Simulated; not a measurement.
# HfO4H4, PBE: a self-consistent calculation at fixed positions

Program: an electronic-structure code (development build), plane waves with its own PAW datasets. The system is an isolated atom, molecule or cluster in a periodic box.

## Input

Lengths are in Å, energies in eV and positions fractional. Keys for the starting density, mixing and convergence are left out.

```yaml
crystal:
  lattice:
    - [13.650459, 0.0, 0.0]
    - [0.0, 13.650459, 0.0]
    - [0.0, 0.0, 13.650459]
  atoms:
    - { symbol: Hf, position: [0.5, 0.5, 0.5], spin: 0.2 }
    - { symbol: O, position: [0.602851106, 0.602851106, 0.602851106], spin: 0.2 }
    - { symbol: H, position: [0.593873761, 0.593873761, 0.672829016] }
    - { symbol: O, position: [0.602851106, 0.397148894, 0.397148894], spin: 0.2 }
    - { symbol: H, position: [0.646510598, 0.353489402, 0.432444657] }
    - { symbol: O, position: [0.397148894, 0.602851106, 0.397148894], spin: 0.2 }
    - { symbol: H, position: [0.353489402, 0.646510598, 0.432444657] }
    - { symbol: O, position: [0.397148894, 0.397148894, 0.602851106], spin: 0.2 }
    - { symbol: H, position: [0.406126239, 0.406126239, 0.672829016] }
kpoints:
  mp_grid: { grid: [1, 1, 1], shift: [0.0, 0.0, 0.0] }
magnetization:
  spin_polarized: true
scf:
  occupations: { method: fermi_dirac }
hamiltonian:
  pseudopotentials: { kind: paw }
  xc: pbe
basis:
  ecutwfc: 420
total_charge: 1
```

## Result

- Free energy: -18044.9586 eV per cell, -2004.9954 eV per atom (its zero depends on the PAW datasets)
- Energy extrapolated to zero smearing: -18044.8783 eV per cell
- Valence electrons: 53
- k-points at the start of the run: 1
- Spin: collinear
- Total spin moment of the cell: about 1.0 μB

Electrons near each atom are the smooth valence density's integral over a sphere (radii in Å: Hf 1.40, O 0.95, H 0.66). The spheres may overlap, only waves up to 11 Å⁻¹ are summed, and the values aren't ionic charges. The spin moments are the program's own, from other spheres that don't overlap.

| Atom | Electrons | Spin moment, μB |
|---|---|---|
| Hf 1 | 23.26 | -0.07 |
| O 2 | 5.63 | 0.08 |
| H 3 | 1.03 | 0.00 |
| O 4 | 5.62 | 0.10 |
| H 5 | 1.02 | 0.00 |
| O 6 | 5.62 | 0.10 |
| H 7 | 1.02 | 0.00 |
| O 8 | 5.63 | 0.08 |
| H 9 | 1.03 | 0.00 |

Long-wave Fourier components of the smooth valence density, as its integral over the cell times exp(-iG·r), in electrons:

| h k l | d, Å | Re | Im |
|---|---|---|---|
| 0 0 1 | 13.650 | -46.1 | 0.72 |
| 0 1 0 | 13.650 | -46.2 | 0.00 |
| 1 0 0 | 13.650 | -46.2 | 0.00 |
| 0 1 1 | 9.652 | 40.7 | -0.71 |
| 0 1 -1 | 9.652 | 40.7 | 0.71 |
| 1 0 1 | 9.652 | 40.7 | -0.71 |
| 1 0 -1 | 9.652 | 40.7 | 0.71 |
| 1 1 0 | 9.652 | 41.2 | 0.00 |
| 1 -1 0 | 9.652 | 40.4 | 0.00 |
| 1 1 1 | 7.881 | -36.9 | -5.30 |
| 1 1 -1 | 7.881 | -36.9 | 5.30 |
| 1 -1 1 | 7.881 | -35.9 | 6.62 |
| 1 -1 -1 | 7.881 | -35.9 | -6.62 |
| 0 0 2 | 6.825 | 29.5 | -0.33 |

This state isn't known to be the ground state.
